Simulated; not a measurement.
# TmGa3, r2SCAN: a self-consistent calculation at fixed positions

Program: an electronic-structure code (development build), plane waves with its own PAW datasets. The cell is strained, with displaced atoms. It was generated, and needn't be a real material.

## Input

Lengths are in Å, energies in eV and positions fractional. Keys for the starting density, mixing and convergence are left out.

```yaml
crystal:
  lattice:
    - [4.225604, 0.056252, 0.069761]
    - [0.056252, 4.159902, -0.005389]
    - [0.069761, -0.005389, 4.32721]
  atoms:
    - { symbol: Tm, position: [0.991481, 0.014449, 0.011195] }
    - { symbol: Ga, position: [0.021734, 0.502495, 0.475772] }
    - { symbol: Ga, position: [0.509047, 8.8e-05, 0.48519] }
    - { symbol: Ga, position: [0.515938, 0.521814, 0.999901] }
kpoints:
  mp_grid: { grid: [4, 4, 4], shift: [0.5, 0.0, 0.0] }
magnetization:
  spin_polarized: false
scf:
  occupations: { method: fermi_dirac }
  lower_state_search: standard
hamiltonian:
  pseudopotentials: { kind: paw }
  xc: r2scan
basis:
  ecutwfc: 500
```

## Result

- Free energy: -24294.6488 eV per cell, -6073.6622 eV per atom (its zero depends on the PAW datasets)
- Energy extrapolated to zero smearing: -24294.4991 eV per cell
- Valence electrons: 62
- k-points at the start of the run: 32
- Spin: not polarised

Electrons near each atom are the smooth valence density's integral over a sphere (radii in Å: Tm 1.40, Ga 1.40). The spheres may overlap, only waves up to 11 Å⁻¹ are summed, and the values aren't ionic charges.

| Atom | Electrons |
|---|---|
| Tm 1 | 21.01 |
| Ga 2 | 11.99 |
| Ga 3 | 11.97 |
| Ga 4 | 11.99 |

Long-wave Fourier components of the smooth valence density, as its integral over the cell times exp(-iG·r), in electrons:

| h k l | d, Å | Re | Im |
|---|---|---|---|
| 0 0 1 | 4.325 | 8.16 | -3.94 |
| 1 0 0 | 4.223 | 7.89 | 1.23 |
| 0 1 0 | 4.159 | 7.92 | -0.08 |
| 1 0 1 | 3.072 | 6.77 | 0.83 |
| 1 1 0 | 3.004 | 6.48 | -0.82 |
| 0 1 -1 | 3.003 | 6.62 | 0.28 |
| 0 1 1 | 2.993 | 6.44 | -0.90 |
| 1 0 -1 | 2.973 | 6.76 | 4.10 |
| 1 -1 0 | 2.924 | 6.40 | 4.15 |
| 1 1 1 | 2.492 | 37.9 | -3.10 |
| 1 -1 1 | 2.451 | 37.8 | 1.86 |
| 1 1 -1 | 2.443 | 37.0 | -5.05 |
| 1 -1 -1 | 2.395 | 36.5 | -0.16 |
| 0 0 2 | 2.163 | 33.9 | 1.82 |

This state isn't known to be the ground state.
